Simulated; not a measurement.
# K4Ni2O4, PBE: a self-consistent calculation at fixed positions

Program: an electronic-structure code (development build), plane waves with its own PAW datasets. The cell is a slab in vacuum. It was generated, and needn't be a real material.

## Input

Lengths are in Å, energies in eV and positions fractional. Keys for the starting density, mixing and convergence are left out.

```yaml
crystal:
  lattice:
    - [3.908817, 0.0, 0.0]
    - [0.07366, 3.993123, 0.0]
    - [0.0, 0.0, 27.768403]
  atoms:
    - { symbol: K, position: [0.024636, 0.066928, 0.179907] }
    - { symbol: K, position: [0.566651, 0.59085, 0.398513] }
    - { symbol: K, position: [0.563807, 0.585656, 0.100726] }
    - { symbol: K, position: [0.03947, 0.140731, 0.327427] }
    - { symbol: Ni, position: [0.060541, 0.043667, 0.032362], spin: 2.0 }
    - { symbol: Ni, position: [0.517807, 0.594313, 0.25388], spin: 2.0 }
    - { symbol: O, position: [0.050231, 0.011982, 0.085593] }
    - { symbol: O, position: [0.563727, 0.634928, 0.311896] }
    - { symbol: O, position: [0.604994, 0.577584, 0.189946] }
    - { symbol: O, position: [0.064281, 0.105503, 0.410174] }
kpoints:
  mp_grid: { grid: [5, 5, 1], shift: [0.0, 0.0, 0.0] }
magnetization:
  spin_polarized: true
scf:
  occupations: { method: fermi_dirac }
hamiltonian:
  pseudopotentials: { kind: paw }
  xc: pbe
basis:
  ecutwfc: 420
```

## Result

- Free energy: -20096.2352 eV per cell, -2009.6235 eV per atom (its zero depends on the PAW datasets)
- Energy extrapolated to zero smearing: -20096.1560 eV per cell
- Valence electrons: 96
- k-points at the start of the run: 13
- Spin: collinear
- Total spin moment of the cell: about 4.0 μB

Electrons near each atom are the smooth valence density's integral over a sphere (radii in Å: K 1.40, Ni 1.38, O 0.95). The spheres may overlap, only waves up to 11 Å⁻¹ are summed, and the values aren't ionic charges. The spin moments are the program's own, from other spheres that don't overlap.

| Atom | Electrons | Spin moment, μB |
|---|---|---|
| K 1 | 7.88 | 0.00 |
| K 2 | 7.90 | 0.00 |
| K 3 | 7.91 | 0.01 |
| K 4 | 7.93 | 0.03 |
| Ni 5 | 18.64 | 0.69 |
| Ni 6 | 18.51 | 1.17 |
| O 7 | 5.90 | 0.21 |
| O 8 | 5.71 | 0.31 |
| O 9 | 5.59 | 0.28 |
| O 10 | 5.39 | 0.79 |

Long-wave Fourier components of the smooth valence density, as its integral over the cell times exp(-iG·r), in electrons:

| h k l | d, Å | Re | Im |
|---|---|---|---|
| 0 0 1 | 27.768 | 16.8 | -65.5 |
| 0 0 2 | 13.884 | -9.87 | -5.40 |
| 0 0 3 | 9.256 | 16.3 | -12.3 |
| 0 0 4 | 6.942 | 4.78 | -14.0 |
| 0 0 5 | 5.554 | 8.32 | -20.4 |
| 0 0 6 | 4.628 | -11.8 | -15.8 |
| 0 1 0 | 3.993 | 2.15 | 6.36 |
| 0 0 7 | 3.967 | 1.60 | -2.99 |
| 0 1 1 | 3.953 | 24.3 | 8.52 |
| 0 1 -1 | 3.953 | 6.53 | -11.1 |
| 1 0 0 | 3.908 | 0.47 | 0.19 |
| 1 0 1 | 3.870 | 18.2 | 6.66 |
| 1 0 -1 | 3.870 | 9.90 | -15.5 |
| 0 1 2 | 3.838 | 27.8 | -19.2 |

This state isn't known to be the ground state.
